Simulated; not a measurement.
# O2N4H8C2, a composed functional: a self-consistent calculation at fixed positions

Program: an electronic-structure code (development build), plane waves with its own PAW datasets. The cell matches entry 1566511 of the Crystallography Open Database, at 1.010 times its volume per atom.

## Input

Lengths are in Å, energies in eV and positions fractional. Keys for the starting density, mixing and convergence are left out.

```yaml
crystal:
  lattice:
    - [5.59589999, 0.0, 0.0]
    - [0.0, 5.59589999, 0.0]
    - [0.0, 0.0, 4.70103753]
  atoms:
    - { symbol: O, position: [0.0, 0.5, 0.59623] }
    - { symbol: O, position: [0.5, 0.0, 0.40377] }
    - { symbol: "N", position: [0.14476, 0.64476, 0.17853] }
    - { symbol: "N", position: [0.64476, 0.85524, 0.82147] }
    - { symbol: "N", position: [0.85524, 0.35524, 0.17853] }
    - { symbol: "N", position: [0.35524, 0.14476, 0.82147] }
    - { symbol: H, position: [0.2542, 0.7542, 0.2853] }
    - { symbol: H, position: [0.7542, 0.7458, 0.7147] }
    - { symbol: H, position: [0.7458, 0.2458, 0.2853] }
    - { symbol: H, position: [0.2458, 0.2542, 0.7147] }
    - { symbol: H, position: [0.1429, 0.6429, 0.9658] }
    - { symbol: H, position: [0.6429, 0.8571, 0.0342] }
    - { symbol: H, position: [0.8571, 0.3571, 0.9658] }
    - { symbol: H, position: [0.3571, 0.1429, 0.0342] }
    - { symbol: C, position: [0.0, 0.5, 0.32827] }
    - { symbol: C, position: [0.5, 0.0, 0.67173] }
kpoints:
  mp_grid: { grid: [3, 3, 4], shift: [0.5, 0.5, 0.0] }
magnetization:
  spin_polarized: false
scf:
  occupations: { method: fermi_dirac }
  lower_state_search: "off"
hamiltonian:
  pseudopotentials: { kind: paw }
  xc: { exchange: { slater: 0.17, pbe: 0.83 }, correlation: pbesol }
basis:
  ecutwfc: 420
```

## Result

- Free energy: -3288.7579 eV per cell, -205.5474 eV per atom (its zero depends on the PAW datasets)
- Energy extrapolated to zero smearing: -3288.7579 eV per cell
- Valence electrons: 48
- k-points at the start of the run: 9
- Spin: not polarised

Electrons near each atom are the smooth valence density's integral over a sphere (radii in Å: O 0.95, N 1.02, H 0.66, C 1.06). The spheres may overlap, only waves up to 11 Å⁻¹ are summed, and the values aren't ionic charges.

| Atom | Electrons |
|---|---|
| O 1 | 5.96 |
| O 2 | 5.96 |
| N 3 | 5.66 |
| N 4 | 5.66 |
| N 5 | 5.66 |
| N 6 | 5.66 |
| H 7 | 0.97 |
| H 8 | 0.97 |
| H 9 | 0.97 |
| H 10 | 0.97 |
| H 11 | 0.97 |
| H 12 | 0.97 |
| H 13 | 0.97 |
| H 14 | 0.97 |
| C 15 | 5.61 |
| C 16 | 5.61 |

Long-wave Fourier components of the smooth valence density, as its integral over the cell times exp(-iG·r), in electrons:

| h k l | d, Å | Re | Im |
|---|---|---|---|
| 0 0 1 | 4.701 | -1.85 | 0.00 |
| 1 1 0 | 3.957 | -22.6 | 0.00 |
| 1 -1 0 | 3.957 | -22.6 | 0.00 |
| 0 1 1 | 3.599 | 0.00 | 6.95 |
| 0 1 -1 | 3.599 | 0.00 | -6.95 |
| 1 0 1 | 3.599 | 0.00 | -6.95 |
| 1 0 -1 | 3.599 | 0.00 | 6.95 |
| 1 1 1 | 3.027 | 6.35 | -9.72 |
| 1 1 -1 | 3.027 | 6.35 | 9.72 |
| 1 -1 1 | 3.027 | 6.35 | 9.72 |
| 1 -1 -1 | 3.027 | 6.35 | -9.72 |
| 0 2 0 | 2.798 | 6.71 | 0.00 |
| 2 0 0 | 2.798 | 6.71 | 0.00 |
| 1 2 0 | 2.503 | -10.4 | 0.00 |

This state isn't known to be the ground state.
